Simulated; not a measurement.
# NaBeH3, r2SCAN: a self-consistent calculation at fixed positions

Program: an electronic-structure code (development build), plane waves with its own PAW datasets. The cell is a slab in vacuum. It was generated, and needn't be a real material.

## Input

Lengths are in Å, energies in eV and positions fractional. Keys for the starting density, mixing and convergence are left out.

```yaml
crystal:
  lattice:
    - [3.254345, 0.0, 0.0]
    - [0.013252, 3.289924, 0.0]
    - [0.0, 0.0, 18.77131179]
  atoms:
    - { symbol: Na, position: [0.492087, 0.509324, 0.45398499] }
    - { symbol: Be, position: [0.011904, 0.000936, 0.54718135] }
    - { symbol: H, position: [0.014084, 0.99267, 0.45281865] }
    - { symbol: H, position: [0.498692, 0.987026, 0.54356662] }
    - { symbol: H, position: [0.006505, 0.486267, 0.53815687] }
kpoints:
  mp_grid: { grid: [6, 6, 1], shift: [0.5, 0.5, 0.0] }
magnetization:
  spin_polarized: false
scf:
  occupations: { method: gaussian, width: 0.0238 }
  lower_state_search: "off"
hamiltonian:
  pseudopotentials: { kind: paw }
  xc: r2scan
efield:
  axis: 3
  dipole_correction: true
  amplitude: 0.184
basis:
  ecutwfc: 500
```

## Result

- Free energy: -1629.4025 eV per cell, -325.8805 eV per atom (its zero depends on the PAW datasets)
- Energy extrapolated to zero smearing: -1629.4025 eV per cell
- Valence electrons: 14
- k-points at the start of the run: 18
- Spin: not polarised

Electrons near each atom are the smooth valence density's integral over a sphere (radii in Å: Na 1.40, Be 1.31, H 0.66). The spheres may overlap, only waves up to 11 Å⁻¹ are summed, and the values aren't ionic charges.

| Atom | Electrons |
|---|---|
| Na 1 | 8.34 |
| Be 2 | 1.81 |
| H 3 | 0.65 |
| H 4 | 0.71 |
| H 5 | 0.70 |

Long-wave Fourier components of the smooth valence density, as its integral over the cell times exp(-iG·r), in electrons:

| h k l | d, Å | Re | Im |
|---|---|---|---|
| 0 0 1 | 18.771 | -13.3 | -1.75 |
| 0 0 2 | 9.386 | 11.3 | 3.31 |
| 0 0 3 | 6.257 | -8.32 | -4.54 |
| 0 0 4 | 4.693 | 4.95 | 5.32 |
| 0 0 5 | 3.754 | -1.62 | -5.60 |
| 0 1 0 | 3.290 | -5.49 | 0.42 |
| 1 0 0 | 3.254 | -5.49 | -0.51 |
| 0 1 1 | 3.240 | 5.39 | 1.40 |
| 0 1 -1 | 3.240 | 5.13 | -2.20 |
| 1 0 1 | 3.207 | 5.15 | 2.23 |
| 1 0 -1 | 3.207 | 5.34 | -1.25 |
| 0 0 6 | 3.129 | -1.32 | 5.35 |
| 0 1 2 | 3.105 | -4.85 | -3.07 |
| 0 1 -2 | 3.105 | -4.35 | 3.75 |

This state isn't known to be the ground state.
